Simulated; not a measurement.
# As2Ni2O2P2, PBEsol +U: a self-consistent calculation at fixed positions

Program: an electronic-structure code (development build), plane waves with its own PAW datasets. The cell is a known structure type with other elements put in, then strained and with its atoms displaced. It was generated, and needn't be a real material.

## Input

Lengths are in Å, energies in eV and positions fractional. Keys for the starting density, mixing and convergence are left out.

```yaml
crystal:
  lattice:
    - [3.659575, -0.006287, 0.060855]
    - [-0.006287, 3.809083, -0.02201]
    - [0.121828, -0.044063, 7.797007]
  atoms:
    - { symbol: As, position: [0.282656, 0.27187, 0.151861] }
    - { symbol: As, position: [0.782307, 0.760994, 0.856741] }
    - { symbol: Ni, position: [0.71613, 0.256587, 0.47607] }
    - { symbol: Ni, position: [0.192321, 0.785809, 0.488013] }
    - { symbol: O, position: [0.749179, 0.258998, 9.4e-05] }
    - { symbol: O, position: [0.257405, 0.725841, 0.009193] }
    - { symbol: P, position: [0.270553, 0.24226, 0.637635] }
    - { symbol: P, position: [0.71971, 0.753786, 0.381751] }
kpoints:
  mp_grid: { grid: [5, 5, 3], shift: [0.5, 0.0, 0.5] }
magnetization:
  spin_polarized: true
scf:
  occupations: { method: fermi_dirac, width: 0.0461 }
hamiltonian:
  pseudopotentials: { kind: paw }
  xc: pbesol
  hubbard:
    projectors: all-electron-ortho-atomic
    sites:
      - { species: Ni, l: d, u_eff: 5.58 }
      - { species: O, l: p, u_eff: 0.0 }
    v: [{ species: [Ni, O], l: [d, p], v: 0.53, r_cut: 4.452 }]
basis:
  ecutwfc: 420
```

## Result

- Free energy: -23829.0885 eV per cell, -2978.6361 eV per atom (its zero depends on the PAW datasets)
- Energy extrapolated to zero smearing: -23829.0782 eV per cell
- Valence electrons: 88
- k-points at the start of the run: 38
- Spin: collinear, with every site's spin moment under 0.01 μB

Electrons near each atom are the smooth valence density's integral over a sphere (radii in Å: As 1.40, Ni 1.38, O 0.95, P 1.39). The spheres may overlap, only waves up to 11 Å⁻¹ are summed, and the values aren't ionic charges.

| Atom | Electrons |
|---|---|
| As 1 | 13.77 |
| As 2 | 13.65 |
| Ni 3 | 18.77 |
| Ni 4 | 18.77 |
| O 5 | 5.55 |
| O 6 | 5.55 |
| P 7 | 4.93 |
| P 8 | 5.80 |

Long-wave Fourier components of the smooth valence density, as its integral over the cell times exp(-iG·r), in electrons:

| h k l | d, Å | Re | Im |
|---|---|---|---|
| 0 0 1 | 7.793 | -12.0 | -4.29 |
| 0 0 2 | 3.897 | 32.7 | 6.56 |
| 0 1 0 | 3.809 | 1.15 | -0.34 |
| 1 0 0 | 3.658 | 1.07 | 0.61 |
| 0 1 -1 | 3.438 | 10.5 | -1.23 |
| 0 1 1 | 3.407 | -18.7 | 2.13 |
| 1 0 1 | 3.353 | -14.4 | 3.34 |
| 1 0 -1 | 3.271 | 10.8 | -3.72 |
| 0 1 -2 | 2.739 | 19.8 | -0.75 |
| 1 0 2 | 2.711 | -20.4 | 4.80 |
| 0 1 2 | 2.708 | -16.0 | 3.42 |
| 1 -1 0 | 2.643 | -10.5 | -11.6 |
| 1 1 0 | 2.634 | 13.6 | 9.51 |
| 1 0 -2 | 2.625 | 23.5 | -1.87 |

This state isn't known to be the ground state.
